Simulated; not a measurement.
# K4HgP2, HSE06: a self-consistent calculation at fixed positions

Program: an electronic-structure code (development build), plane waves with its own PAW datasets. The cell is strained, with displaced atoms. It was generated, and needn't be a real material.

## Input

Lengths are in Å, energies in eV and positions fractional. Keys for the starting density, mixing and convergence are left out.

```yaml
crystal:
  lattice:
    - [2.785924, 4.9259, 0.05291]
    - [-2.796905, 4.93224, 0.006347]
    - [0.077493, -3.231794, 9.108764]
  atoms:
    - { symbol: K, position: [0.380407, 0.4076, 0.170556] }
    - { symbol: K, position: [0.612283, 0.62512, 0.834872] }
    - { symbol: Hg, position: [0.995475, 0.006202, 0.999256] }
    - { symbol: P, position: [0.107496, 0.067705, 0.260257] }
    - { symbol: P, position: [0.89835, 0.939844, 0.734654] }
    - { symbol: K, position: [0.188031, 0.23339, 0.638424] }
    - { symbol: K, position: [0.797287, 0.789567, 0.373553] }
kpoints:
  mp_grid: { grid: [3, 3, 1], shift: [0, 0, 0] }
magnetization:
  spin_polarized: false
scf:
  occupations: { method: fermi_dirac, width: 0.0133 }
hamiltonian:
  pseudopotentials: { kind: paw }
  xc: hse06
basis:
  ecutwfc: 420
```

## Result

The hybrid ran on the mesh above. Its free energy and density were then corrected to a 4×4×2 mesh, by adding the change that a PBE run showed between the two meshes.

- Free energy: -21486.4541 eV per cell, -3069.4934 eV per atom (its zero depends on the PAW datasets)
- Valence electrons: 66
- k-points at the start of the run: 5
- Spin: not polarised

Electrons near each atom are the smooth valence density's integral over a sphere (radii in Å: K 1.40, Hg 1.40, P 1.39). The spheres may overlap, only waves up to 11 Å⁻¹ are summed, and the values aren't ionic charges.

| Atom | Electrons |
|---|---|
| K 1 | 7.85 |
| K 2 | 7.84 |
| Hg 3 | 18.75 |
| P 4 | 4.41 |
| P 5 | 4.40 |
| K 6 | 7.84 |
| K 7 | 7.83 |

Long-wave Fourier components of the smooth valence density, as its integral over the cell times exp(-iG·r), in electrons:

| h k l | d, Å | Re | Im |
|---|---|---|---|
| 0 0 1 | 9.127 | 15.2 | 0.35 |
| 1 1 -1 | 4.841 | 14.9 | 0.09 |
| 1 0 0 | 4.795 | 16.6 | 0.35 |
| 0 1 0 | 4.781 | 15.0 | 0.12 |
| 1 1 0 | 4.655 | 10.1 | -0.17 |
| 0 1 -1 | 4.594 | 9.21 | -0.59 |
| 0 0 2 | 4.564 | 0.75 | 0.23 |
| 1 0 -1 | 4.545 | 10.4 | -0.66 |
| 1 0 1 | 3.997 | 5.07 | 0.49 |
| 1 1 -2 | 3.977 | 6.93 | 0.85 |
| 0 1 1 | 3.949 | 8.31 | 0.06 |
| 1 1 1 | 3.686 | 31.9 | -1.74 |
| 0 1 -2 | 3.651 | 31.6 | -1.13 |
| 1 0 -2 | 3.596 | 31.3 | 2.40 |

This state isn't known to be the ground state.
